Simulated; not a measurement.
# Ga2Pt2Mn2, ωPBEh: a self-consistent calculation at fixed positions

Program: an electronic-structure code (development build), plane waves with its own PAW datasets. The cell matches entry 1523336 of the Crystallography Open Database, at 1.032 times its volume per atom.

## Input

Lengths are in Å, energies in eV and positions fractional. Keys for the starting density, mixing and convergence are left out.

```yaml
crystal:
  lattice:
    - [4.3734789, 0.0, 0.0]
    - [-2.18673945, 3.78754591, 0.0]
    - [0.0, 0.0, 5.63459297]
  atoms:
    - { symbol: Ga, position: [0.3333, 0.6667, 0.75] }
    - { symbol: Ga, position: [0.6666, 0.3333, 0.25] }
    - { symbol: Pt, position: [0.3333, 0.6667, 0.25] }
    - { symbol: Pt, position: [0.6666, 0.3333, 0.75] }
    - { symbol: Mn, position: [0.0, 0.0, 0.0], spin: 4.5 }
    - { symbol: Mn, position: [0.0, 0.0, 0.5], spin: 4.5 }
kpoints:
  mp_grid: { grid: [3, 3, 2], shift: [0, 0, 0] }
magnetization:
  spin_polarized: true
scf:
  occupations: { method: fermi_dirac, width: 0.0643 }
hamiltonian:
  pseudopotentials: { kind: paw }
  xc: wpbeh
basis:
  ecutwfc: 420
```

## Result

The hybrid ran on the mesh above. Its free energy and density were then corrected to a 5×5×3 mesh, by adding the change that a PBE run showed between the two meshes.

- Free energy: -40396.8380 eV per cell, -6732.8063 eV per atom (its zero depends on the PAW datasets)
- Valence electrons: 92
- k-points at the start of the run: 8
- Spin: collinear
- Total spin moment of the cell: about 8.7 μB

Electrons near each atom are the smooth valence density's integral over a sphere (radii in Å: Ga 1.40, Pt 1.40, Mn 1.40). The spheres may overlap, only waves up to 11 Å⁻¹ are summed, and the values aren't ionic charges. The spin moments are the program's own, from other spheres that don't overlap.

| Atom | Electrons | Spin moment, μB |
|---|---|---|
| Ga 1 | 12.33 | -0.06 |
| Ga 2 | 12.33 | -0.06 |
| Pt 3 | 17.12 | 0.13 |
| Pt 4 | 17.12 | 0.13 |
| Mn 5 | 14.04 | 4.30 |
| Mn 6 | 14.04 | 4.30 |

Long-wave Fourier components of the smooth valence density, as its integral over the cell times exp(-iG·r), in electrons:

| h k l | d, Å | Re | Im |
|---|---|---|---|
| 0 1 0 | 3.788 | 0.13 | 0.00 |
| 1 0 0 | 3.788 | 0.11 | -0.01 |
| 1 -1 0 | 3.788 | 0.11 | -0.01 |
| 0 1 1 | 3.143 | 3.57 | 0.00 |
| 0 1 -1 | 3.143 | -3.57 | 0.00 |
| 1 0 1 | 3.143 | -3.57 | 0.00 |
| 1 0 -1 | 3.143 | 3.57 | 0.00 |
| 1 -1 1 | 3.143 | 3.57 | 0.00 |
| 1 -1 -1 | 3.143 | -3.57 | 0.00 |
| 0 0 2 | 2.817 | -18.2 | 0.00 |
| 0 1 2 | 2.260 | 32.2 | 0.00 |
| 0 1 -2 | 2.260 | 32.2 | 0.00 |
| 1 0 2 | 2.260 | 32.2 | 0.00 |
| 1 0 -2 | 2.260 | 32.2 | 0.00 |

This state isn't known to be the ground state.
